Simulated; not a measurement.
# Sb3Au, a composed functional: a self-consistent calculation at fixed positions

Program: an electronic-structure code (development build), plane waves with its own PAW datasets. The cell is strained, with displaced atoms. It was generated, and needn't be a real material.

## Input

Lengths are in Å, energies in eV and positions fractional. Keys for the starting density, mixing and convergence are left out.

```yaml
crystal:
  lattice:
    - [-3.259239, 3.072043, 3.139781]
    - [3.140894, -3.053537, 3.00293]
    - [3.23342, 3.027718, -3.121275]
  atoms:
    - { symbol: Sb, position: [0.989834, 0.510293, 0.508281] }
    - { symbol: Sb, position: [0.502157, 0.991513, 0.514373] }
    - { symbol: Sb, position: [0.510428, 0.498292, 0.000926] }
    - { symbol: Au, position: [0.021832, 0.032494, 0.011307] }
kpoints:
  mp_grid: { grid: [4, 4, 4], shift: [0.5, 0.0, 0.5] }
magnetization:
  spin_polarized: false
scf:
  occupations: { method: fermi_dirac }
  lower_state_search: "off"
hamiltonian:
  pseudopotentials: { kind: paw }
  xc: { exchange: r2scan, correlation: pbe }
basis:
  ecutwfc: 500
```

## Result

- Free energy: -32656.9306 eV per cell, -8164.2326 eV per atom (its zero depends on the PAW datasets)
- Energy extrapolated to zero smearing: -32656.9024 eV per cell
- Valence electrons: 64
- k-points at the start of the run: 32
- Spin: not polarised

Electrons near each atom are the smooth valence density's integral over a sphere (radii in Å: Sb 1.40, Au 1.40). The spheres may overlap, only waves up to 11 Å⁻¹ are summed, and the values aren't ionic charges.

| Atom | Electrons |
|---|---|
| Sb 1 | 12.93 |
| Sb 2 | 12.91 |
| Sb 3 | 12.92 |
| Au 4 | 17.66 |

Long-wave Fourier components of the smooth valence density, as its integral over the cell times exp(-iG·r), in electrons:

| h k l | d, Å | Re | Im |
|---|---|---|---|
| 1 0 -1 | 4.507 | 3.76 | -0.77 |
| 1 -1 0 | 4.424 | 3.76 | -0.56 |
| 0 0 1 | 4.388 | 3.72 | 0.48 |
| 1 0 0 | 4.340 | 3.56 | -0.43 |
| 0 1 0 | 4.340 | 3.37 | -1.82 |
| 0 1 -1 | 4.314 | 3.67 | -3.91 |
| 1 -1 -1 | 3.185 | 39.7 | 2.91 |
| 1 1 -1 | 3.070 | 38.3 | -2.03 |
| 1 -1 1 | 3.050 | 38.6 | -1.48 |
| 2 -1 -1 | 2.609 | 2.26 | 2.88 |
| 1 0 -2 | 2.588 | 2.40 | 0.43 |
| 2 0 -1 | 2.559 | 2.21 | -4.84 |
| 1 1 -2 | 2.542 | 2.33 | -4.74 |
| 2 -1 0 | 2.538 | 2.49 | -1.66 |

This state isn't known to be the ground state.
